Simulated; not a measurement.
# ReBr6K2, a composed functional: a self-consistent calculation at fixed positions

Program: an electronic-structure code (development build), plane waves with its own PAW datasets. The cell is strained, with displaced atoms. It was generated, and needn't be a real material.

## Input

Lengths are in Å, energies in eV and positions fractional. Keys for the starting density, mixing and convergence are left out.

```yaml
crystal:
  lattice:
    - [-0.003664, 5.332102, 5.331845]
    - [5.320248, 0.00127, 5.32691]
    - [5.321782, 5.328702, -0.000264]
  atoms:
    - { symbol: Re, position: [0.98967, 0.966937, 0.028822] }
    - { symbol: Br, position: [0.746229, 0.21825, 0.267076] }
    - { symbol: Br, position: [0.258706, 0.78066, 0.210895] }
    - { symbol: Br, position: [0.239539, 0.790758, 0.735631] }
    - { symbol: Br, position: [0.754463, 0.229205, 0.779924] }
    - { symbol: Br, position: [0.246028, 0.206618, 0.762744] }
    - { symbol: Br, position: [0.792004, 0.759714, 0.240554] }
    - { symbol: K, position: [0.253523, 0.287616, 0.240496] }
    - { symbol: K, position: [0.755776, 0.741312, 0.787633] }
kpoints:
  mp_grid: { grid: [2, 2, 2], shift: [0, 0, 0] }
magnetization:
  spin_polarized: false
scf:
  occupations: { method: fermi_dirac }
hamiltonian:
  pseudopotentials: { kind: paw }
  xc:
    exchange: pbe
    correlation: pbe
    exx: { coeff: 0.112, omega: 0.301 }
basis:
  ecutwfc: 420
```

## Result

The hybrid ran on the mesh above. Its free energy and density were then corrected to a 3×3×3 mesh, by adding the change that a PBE run showed between the two meshes.

- Free energy: -30655.8498 eV per cell, -3406.2055 eV per atom (its zero depends on the PAW datasets)
- Valence electrons: 75
- k-points at the start of the run: 8
- Spin: not polarised

Electrons near each atom are the smooth valence density's integral over a sphere (radii in Å: Re 1.40, Br 1.40, K 1.40). The spheres may overlap, only waves up to 11 Å⁻¹ are summed, and the values aren't ionic charges.

| Atom | Electrons |
|---|---|
| Re 1 | 13.73 |
| Br 2 | 6.08 |
| Br 3 | 6.15 |
| Br 4 | 6.11 |
| Br 5 | 6.09 |
| Br 6 | 6.10 |
| Br 7 | 6.41 |
| K 8 | 7.77 |
| K 9 | 7.77 |

Long-wave Fourier components of the smooth valence density, as the integral over the cell of the density times exp(-iG·r), in electrons:

| h k l | d, Å | Re | Im |
|---|---|---|---|
| 1 0 0 | 6.156 | 14.4 | 0.50 |
| 0 0 1 | 6.151 | 16.8 | -2.19 |
| 1 1 1 | 6.151 | 16.9 | 0.96 |
| 0 1 0 | 6.149 | 16.6 | 2.66 |
| 1 0 1 | 5.330 | 8.69 | -0.60 |
| 1 1 0 | 5.330 | 8.56 | 4.52 |
| 0 1 1 | 5.323 | 8.60 | 4.24 |
| 2 1 1 | 3.770 | 13.9 | 0.92 |
| 1 0 -1 | 3.768 | 13.3 | 3.07 |
| 1 -1 0 | 3.767 | 13.6 | -2.92 |
| 0 1 -1 | 3.767 | 13.0 | 3.18 |
| 1 1 2 | 3.765 | 13.1 | -4.51 |
| 1 2 1 | 3.764 | 13.7 | -1.59 |
| 2 1 0 | 3.215 | 4.46 | 3.25 |

This state isn't known to be the ground state.
